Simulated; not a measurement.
# Hg4Fe4Sn2, revPBE with spin-orbit coupling: a self-consistent calculation at fixed positions

Program: an electronic-structure code (development build), plane waves with its own PAW datasets. The cell is a known structure type with other elements put in, at an estimated volume. It was generated, and needn't be a real material.

## Input

Lengths are in Å, energies in eV and positions fractional. Keys for the starting density, mixing and convergence are left out.

```yaml
crystal:
  lattice:
    - [7.367473, 0.0, 0.0]
    - [0.0, 7.367473, 0.0]
    - [0.0, 0.0, 3.479758]
  atoms:
    - { symbol: Hg, position: [0.1696, 0.6696, 0.5] }
    - { symbol: Hg, position: [0.3304, 0.1696, 0.5] }
    - { symbol: Hg, position: [0.8304, 0.3304, 0.5] }
    - { symbol: Hg, position: [0.6696, 0.8304, 0.5] }
    - { symbol: Fe, position: [0.3678, 0.8678, 0.0] }
    - { symbol: Fe, position: [0.1322, 0.3678, 0.0] }
    - { symbol: Fe, position: [0.6322, 0.1322, 0.0] }
    - { symbol: Fe, position: [0.8678, 0.6322, 0.0] }
    - { symbol: Sn, position: [0.0, 0.0, 0.0] }
    - { symbol: Sn, position: [0.5, 0.5, 0.0] }
kpoints:
  mp_grid: { grid: [3, 3, 5], shift: [0.5, 0.5, 0.0] }
magnetization:
  noncollinear: true
  spin_orbit: true
scf:
  occupations: { method: gaussian, width: 0.0572 }
hamiltonian:
  pseudopotentials: { kind: paw_fr }
  xc: revpbe
basis:
  ecutwfc: 420
```

## Result

- Free energy: -85452.1208 eV per cell, -8545.2121 eV per atom (its zero depends on the PAW datasets)
- Energy extrapolated to zero smearing: -85452.1107 eV per cell
- Valence electrons: 172
- k-points at the start of the run: 9
- Spin: spinor wavefunctions, with every site's spin moment under 0.01 μB

Electrons near each atom are the smooth valence density's integral over a sphere (radii in Å: Hg 1.40, Fe 1.40, Sn 1.40). The spheres may overlap, only waves up to 11 Å⁻¹ are summed, and the values aren't ionic charges.

| Atom | Electrons |
|---|---|
| Hg 1 | 18.66 |
| Hg 2 | 18.66 |
| Hg 3 | 18.66 |
| Hg 4 | 18.66 |
| Fe 5 | 15.39 |
| Fe 6 | 15.39 |
| Fe 7 | 15.39 |
| Fe 8 | 15.39 |
| Sn 9 | 12.14 |
| Sn 10 | 12.14 |

Long-wave Fourier components of the smooth valence density, as its integral over the cell times exp(-iG·r), in electrons:

| h k l | d, Å | Re | Im |
|---|---|---|---|
| 1 1 0 | 5.210 | -18.9 | 0.00 |
| 1 -1 0 | 5.210 | -18.9 | 0.00 |
| 0 2 0 | 3.684 | -16.4 | 0.00 |
| 2 0 0 | 3.684 | -16.4 | 0.00 |
| 0 0 1 | 3.480 | 11.9 | 0.00 |
| 1 2 0 | 3.295 | -4.39 | 0.00 |
| 1 -2 0 | 3.295 | 4.39 | 0.00 |
| 2 1 0 | 3.295 | 4.39 | 0.00 |
| 2 -1 0 | 3.295 | -4.39 | 0.00 |
| 1 1 1 | 2.894 | 6.77 | 0.00 |
| 1 1 -1 | 2.894 | 6.77 | 0.00 |
| 1 -1 1 | 2.894 | 6.77 | 0.00 |
| 1 -1 -1 | 2.894 | 6.77 | 0.00 |
| 2 2 0 | 2.605 | 26.8 | 0.00 |

A later search on this cell and these settings reached a state 288 meV per atom lower, so the state above isn't the ground state.
